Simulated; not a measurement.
# NiBi2S4, r2SCAN: a self-consistent calculation at fixed positions

Program: an electronic-structure code (development build), plane waves with its own PAW datasets. The cell is a known structure type with other elements put in, then strained and with its atoms displaced. It was generated, and needn't be a real material.

## Input

Lengths are in Å, energies in eV and positions fractional. Keys for the starting density, mixing and convergence are left out.

```yaml
crystal:
  lattice:
    - [-0.063488, 3.820718, -0.041428]
    - [6.399568, -0.110269, -0.007265]
    - [-3.11475, 2.031059, -6.085254]
  atoms:
    - { symbol: Ni, position: [0.432594, 0.542856, 0.073567] }
    - { symbol: Bi, position: [0.270709, 0.756098, 0.469286] }
    - { symbol: Bi, position: [0.799794, 0.23971, 0.438071] }
    - { symbol: S, position: [0.873505, 0.462246, 0.222134] }
    - { symbol: S, position: [0.071712, 0.508481, 0.732516] }
    - { symbol: S, position: [0.385224, 0.971273, 0.242219] }
    - { symbol: S, position: [0.676222, 0.030399, 0.743448] }
kpoints:
  mp_grid: { grid: [5, 3, 3], shift: [0.5, 0.0, 0.0] }
magnetization:
  spin_polarized: false
scf:
  occupations: { method: fermi_dirac }
  lower_state_search: "off"
hamiltonian:
  pseudopotentials: { kind: paw }
  xc: r2scan
basis:
  ecutwfc: 500
```

## Result

- Free energy: -34289.0976 eV per cell, -4898.4425 eV per atom (its zero depends on the PAW datasets)
- Energy extrapolated to zero smearing: -34289.0174 eV per cell
- Valence electrons: 72
- k-points at the start of the run: 23
- Spin: not polarised

Electrons near each atom are the smooth valence density's integral over a sphere (radii in Å: Ni 1.38, Bi 1.40, S 1.32). The spheres may overlap, only waves up to 11 Å⁻¹ are summed, and the values aren't ionic charges.

| Atom | Electrons |
|---|---|
| Ni 1 | 17.61 |
| Bi 2 | 12.95 |
| Bi 3 | 12.93 |
| S 4 | 5.58 |
| S 5 | 5.27 |
| S 6 | 5.55 |
| S 7 | 5.23 |

Long-wave Fourier components of the smooth valence density, as its integral over the cell times exp(-iG·r), in electrons:

| h k l | d, Å | Re | Im |
|---|---|---|---|
| 0 0 1 | 6.067 | -8.34 | -14.2 |
| 0 1 0 | 5.707 | -14.6 | 3.51 |
| 0 1 -1 | 5.609 | -15.7 | -3.45 |
| 1 0 1 | 3.666 | -16.0 | 2.75 |
| 1 0 0 | 3.619 | -10.3 | -4.71 |
| 0 1 1 | 3.451 | -13.1 | 8.72 |
| 0 1 -2 | 3.386 | -13.3 | -8.10 |
| 1 -1 1 | 3.329 | 24.1 | 4.20 |
| 1 1 0 | 3.230 | 23.7 | -1.92 |
| 0 2 -1 | 3.198 | 26.6 | -5.24 |
| 0 0 2 | 3.034 | 10.7 | -4.41 |
| 1 -1 2 | 2.929 | 6.55 | -7.14 |
| 1 -1 0 | 2.908 | -12.4 | 12.5 |
| 1 1 1 | 2.886 | -9.83 | -6.10 |

This state isn't known to be the ground state.
